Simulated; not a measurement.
# V2F8Te2, PBE: a self-consistent calculation at fixed positions

Program: an electronic-structure code (development build), plane waves with its own PAW datasets. The cell is a known structure type with other elements put in, then strained and with its atoms displaced. It was generated, and needn't be a real material.

## Input

Lengths are in Å, energies in eV and positions fractional. Keys for the starting density, mixing and convergence are left out.

```yaml
crystal:
  lattice:
    - [-3.801839, 3.794863, 3.36043]
    - [3.757812, -3.812362, 3.330478]
    - [3.798482, 3.809005, -3.380187]
  atoms:
    - { symbol: V, position: [0.512572, 0.52483, 0.031585] }
    - { symbol: V, position: [0.205375, 0.734085, 0.481351] }
    - { symbol: F, position: [0.520405, 0.35576, 0.200807] }
    - { symbol: F, position: [0.060698, 0.379713, 0.313771] }
    - { symbol: F, position: [0.102385, 0.310863, 0.820807] }
    - { symbol: F, position: [0.04512, 0.718911, 0.643631] }
    - { symbol: F, position: [0.23872, 0.917686, 0.349687] }
    - { symbol: F, position: [0.643037, 0.455595, 0.782] }
    - { symbol: F, position: [0.629405, 0.921427, 0.715189] }
    - { symbol: F, position: [0.673699, 0.879642, 0.238043] }
    - { symbol: Te, position: [0.973272, 0.966983, 0.976615] }
    - { symbol: Te, position: [0.780808, 0.312378, 0.510269] }
kpoints:
  mp_grid: { grid: [4, 4, 4], shift: [0.0, 0.0, 0.5] }
magnetization:
  spin_polarized: false
scf:
  occupations: { method: fermi_dirac }
  lower_state_search: "off"
hamiltonian:
  pseudopotentials: { kind: paw }
  xc: pbe
basis:
  ecutwfc: 420
```

## Result

- Free energy: -26242.8061 eV per cell, -2186.9005 eV per atom (its zero depends on the PAW datasets)
- Energy extrapolated to zero smearing: -26242.5180 eV per cell
- Valence electrons: 114
- k-points at the start of the run: 32
- Spin: not polarised

Electrons near each atom are the smooth valence density's integral over a sphere (radii in Å: V 1.40, F 0.96, Te 1.40). The spheres may overlap, only waves up to 11 Å⁻¹ are summed, and the values aren't ionic charges.

| Atom | Electrons |
|---|---|
| V 1 | 13.02 |
| V 2 | 14.76 |
| F 3 | 6.77 |
| F 4 | 6.73 |
| F 5 | 6.65 |
| F 6 | 6.90 |
| F 7 | 6.85 |
| F 8 | 6.69 |
| F 9 | 6.66 |
| F 10 | 6.72 |
| Te 11 | 13.97 |
| Te 12 | 13.99 |

Long-wave Fourier components of the smooth valence density, as its integral over the cell times exp(-iG·r), in electrons:

| h k l | d, Å | Re | Im |
|---|---|---|---|
| 1 -1 0 | 5.362 | -0.42 | -2.60 |
| 0 0 1 | 5.357 | -5.27 | -0.89 |
| 1 0 -1 | 5.042 | -1.69 | -2.67 |
| 0 1 -1 | 5.036 | 3.70 | -2.21 |
| 1 0 0 | 5.010 | 7.41 | 7.14 |
| 0 1 0 | 4.977 | -6.35 | 2.70 |
| 1 -1 1 | 3.802 | 47.3 | 7.34 |
| 1 -1 -1 | 3.778 | 46.6 | 7.40 |
| 1 1 -1 | 3.345 | 2.38 | 4.65 |
| 0 1 -2 | 3.041 | -6.94 | 0.75 |
| 1 0 -2 | 3.036 | -0.66 | -16.4 |
| 2 -1 -1 | 3.032 | 0.57 | -8.87 |
| 2 -1 0 | 3.031 | -15.1 | 10.2 |
| 1 -2 1 | 3.028 | -10.1 | -7.28 |

This state isn't known to be the ground state.
